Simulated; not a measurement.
# TbCu5, PBE: a self-consistent calculation at fixed positions

Program: an electronic-structure code (development build), plane waves with its own PAW datasets. The cell is a known structure type with other elements put in, then strained and with its atoms displaced. It was generated, and needn't be a real material.

## Input

Lengths are in Å, energies in eV and positions fractional. Keys for the starting density, mixing and convergence are left out.

```yaml
crystal:
  lattice:
    - [0.025019, 3.600249, 3.570798]
    - [3.556568, -0.015138, 3.610954]
    - [3.51052, 3.594357, 0.030911]
  atoms:
    - { symbol: Tb, position: [0.985751, 0.981412, 0.0117] }
    - { symbol: Cu, position: [0.243676, 0.232126, 0.240649] }
    - { symbol: Cu, position: [0.617476, 0.60533, 0.654497] }
    - { symbol: Cu, position: [0.128268, 0.62951, 0.611589] }
    - { symbol: Cu, position: [0.612347, 0.616603, 0.149536] }
    - { symbol: Cu, position: [0.599094, 0.160467, 0.628772] }
kpoints:
  mp_grid: { grid: [5, 4, 5], shift: [0.5, 0.0, 0.0] }
magnetization:
  spin_polarized: false
scf:
  occupations: { method: fermi_dirac }
  lower_state_search: "off"
hamiltonian:
  pseudopotentials: { kind: paw }
  xc: pbe
basis:
  ecutwfc: 420
```

## Result

- Free energy: -43065.2172 eV per cell, -7177.5362 eV per atom (its zero depends on the PAW datasets)
- Energy extrapolated to zero smearing: -43064.7718 eV per cell
- Valence electrons: 114
- k-points at the start of the run: 51
- Spin: not polarised

Electrons near each atom are the smooth valence density's integral over a sphere (radii in Å: Tb 1.40, Cu 1.40). The spheres may overlap, only waves up to 11 Å⁻¹ are summed, and the values aren't ionic charges.

| Atom | Electrons |
|---|---|
| Tb 1 | 16.90 |
| Cu 2 | 18.30 |
| Cu 3 | 18.68 |
| Cu 4 | 18.68 |
| Cu 5 | 18.70 |
| Cu 6 | 18.67 |

Long-wave Fourier components of the smooth valence density, as its integral over the cell times exp(-iG·r), in electrons:

| h k l | d, Å | Re | Im |
|---|---|---|---|
| 0 1 0 | 4.158 | -11.6 | 4.44 |
| 1 1 1 | 4.134 | -13.1 | -4.55 |
| 1 0 0 | 4.095 | -11.7 | 4.26 |
| 0 0 1 | 4.086 | -8.23 | 5.28 |
| 1 0 1 | 3.605 | -2.26 | -1.10 |
| 1 1 0 | 3.575 | 3.81 | 0.64 |
| 0 1 1 | 3.521 | 2.93 | -2.59 |
| 0 1 -1 | 2.542 | 23.1 | 5.09 |
| 2 1 1 | 2.535 | 22.7 | 6.72 |
| 1 2 1 | 2.534 | 23.1 | 9.81 |
| 1 -1 0 | 2.526 | 24.3 | -7.01 |
| 1 1 2 | 2.511 | 23.1 | 9.25 |
| 1 0 -1 | 2.484 | 22.8 | 5.15 |
| 1 -1 1 | 2.176 | 30.0 | -24.7 |

This state isn't known to be the ground state.
